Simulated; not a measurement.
# Co2AlDy2, PBE: a self-consistent calculation at fixed positions

Program: an electronic-structure code (development build), plane waves with its own PAW datasets. The cell is a known structure type with other elements put in, then strained and with its atoms displaced. It was generated, and needn't be a real material.

## Input

Lengths are in Å, energies in eV and positions fractional. Keys for the starting density, mixing and convergence are left out.

```yaml
crystal:
  lattice:
    - [-2.005946, 2.812027, 4.249189]
    - [4.018779, 0.022539, -0.011224]
    - [2.036192, 2.721966, -4.176585]
  atoms:
    - { symbol: Co, position: [0.718472, 0.477941, 0.729973] }
    - { symbol: Co, position: [0.284162, 0.496844, 0.280649] }
    - { symbol: Al, position: [0.004635, 0.969477, 0.005713] }
    - { symbol: Dy, position: [0.275297, 0.814658, 0.686853] }
    - { symbol: Dy, position: [0.694813, 0.186716, 0.294079] }
kpoints:
  mp_grid: { grid: [4, 5, 4], shift: [0.5, 0.0, 0.5] }
magnetization:
  spin_polarized: false
scf:
  occupations: { method: fermi_dirac }
  lower_state_search: "off"
hamiltonian:
  pseudopotentials: { kind: paw }
  xc: pbe
basis:
  ecutwfc: 420
```

## Result

- Free energy: -31994.9051 eV per cell, -6398.9810 eV per atom (its zero depends on the PAW datasets)
- Energy extrapolated to zero smearing: -31994.1276 eV per cell
- Valence electrons: 77
- k-points at the start of the run: 40
- Spin: not polarised

Electrons near each atom are the smooth valence density's integral over a sphere (radii in Å: Co 1.39, Al 1.40, Dy 1.40). The spheres may overlap, only waves up to 11 Å⁻¹ are summed, and the values aren't ionic charges.

| Atom | Electrons |
|---|---|
| Co 1 | 16.68 |
| Co 2 | 16.71 |
| Al 3 | 2.27 |
| Dy 4 | 17.98 |
| Dy 5 | 17.96 |

Long-wave Fourier components of the smooth valence density, as its integral over the cell times exp(-iG·r), in electrons:

| h k l | d, Å | Re | Im |
|---|---|---|---|
| 1 0 0 | 4.680 | -12.6 | -0.76 |
| 0 0 1 | 4.567 | -13.7 | -0.53 |
| 1 0 -1 | 4.206 | 4.78 | -0.14 |
| 1 -1 -1 | 3.634 | -21.2 | 1.50 |
| 0 1 0 | 3.618 | -15.3 | -2.02 |
| 0 1 1 | 3.269 | -20.3 | -1.11 |
| 1 -1 0 | 3.234 | -21.8 | -3.08 |
| 1 0 1 | 2.766 | 1.33 | 4.57 |
| 1 1 0 | 2.595 | 24.1 | 2.08 |
| 2 -1 -1 | 2.589 | 24.9 | 2.36 |
| 1 -1 -2 | 2.567 | 23.5 | -0.54 |
| 0 1 -1 | 2.539 | 18.8 | -0.75 |
| 2 0 -1 | 2.528 | 10.8 | 2.00 |
| 1 0 -2 | 2.475 | 14.9 | -0.59 |

This state isn't known to be the ground state.
